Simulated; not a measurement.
# B4F8, a composed functional: a self-consistent calculation at fixed positions

Program: an electronic-structure code (development build), plane waves with its own PAW datasets. The cell is strained, with displaced atoms. It was generated, and needn't be a real material.

## Input

Lengths are in Å, energies in eV and positions fractional. Keys for the starting density, mixing and convergence are left out.

```yaml
crystal:
  lattice:
    - [5.50979, -0.056094, -0.077744]
    - [-0.066769, 6.11557, -0.140916]
    - [-1.115839, -0.090995, 4.78964]
  atoms:
    - { symbol: B, position: [0.626525, 0.061505, 0.488607] }
    - { symbol: B, position: [0.870507, 0.55918, 0.009871] }
    - { symbol: B, position: [0.364781, 0.941707, 0.498839] }
    - { symbol: B, position: [0.123233, 0.436236, 0.985319] }
    - { symbol: F, position: [0.735445, 0.200402, 0.67811] }
    - { symbol: F, position: [0.766752, 0.703639, 0.811791] }
    - { symbol: F, position: [0.268057, 0.797152, 0.31757] }
    - { symbol: F, position: [0.230355, 0.302282, 0.174953] }
    - { symbol: F, position: [0.751527, 0.035896, 0.287721] }
    - { symbol: F, position: [0.757726, 0.549572, 0.223125] }
    - { symbol: F, position: [0.248387, 0.964043, 0.726221] }
    - { symbol: F, position: [0.24597, 0.472324, 0.784858] }
kpoints:
  mp_grid: { grid: [4, 3, 4], shift: [0.5, 0.0, 0.5] }
magnetization:
  spin_polarized: false
scf:
  occupations: { method: fermi_dirac }
  lower_state_search: "off"
hamiltonian:
  pseudopotentials: { kind: paw }
  xc: { exchange: { rpbe: 0.17, slater: 0.83 }, correlation: pbe }
basis:
  ecutwfc: 420
```

## Result

- Free energy: -6905.4928 eV per cell, -575.4577 eV per atom (its zero depends on the PAW datasets)
- Energy extrapolated to zero smearing: -6905.4928 eV per cell
- Valence electrons: 68
- k-points at the start of the run: 24
- Spin: not polarised

Electrons near each atom are the smooth valence density's integral over a sphere (radii in Å: B 1.15, F 0.96). The spheres may overlap, only waves up to 11 Å⁻¹ are summed, and the values aren't ionic charges.

| Atom | Electrons |
|---|---|
| B 1 | 5.57 |
| B 2 | 4.89 |
| B 3 | 5.29 |
| B 4 | 5.26 |
| F 5 | 6.86 |
| F 6 | 6.77 |
| F 7 | 6.87 |
| F 8 | 6.82 |
| F 9 | 6.80 |
| F 10 | 6.78 |
| F 11 | 6.74 |
| F 12 | 6.79 |

Long-wave Fourier components of the smooth valence density, as its integral over the cell times exp(-iG·r), in electrons:

| h k l | d, Å | Re | Im |
|---|---|---|---|
| 0 1 0 | 6.110 | 0.04 | 0.90 |
| 1 0 0 | 5.346 | 0.84 | 0.01 |
| 0 0 1 | 4.770 | -0.09 | 0.15 |
| 1 -1 0 | 4.087 | -5.65 | 0.55 |
| 1 0 -1 | 4.082 | 3.71 | -1.38 |
| 1 1 0 | 3.963 | -5.88 | 0.23 |
| 0 1 -1 | 3.844 | -13.8 | -0.07 |
| 0 1 1 | 3.681 | -13.1 | -0.08 |
| 1 1 -1 | 3.418 | -9.78 | -0.82 |
| 1 -1 -1 | 3.372 | 9.22 | 0.28 |
| 1 0 1 | 3.196 | 6.92 | -1.20 |
| 0 2 0 | 3.055 | 5.40 | -1.12 |
| 1 -1 1 | 2.890 | 12.5 | -0.07 |
| 1 1 1 | 2.777 | -12.3 | 0.49 |

This state isn't known to be the ground state.
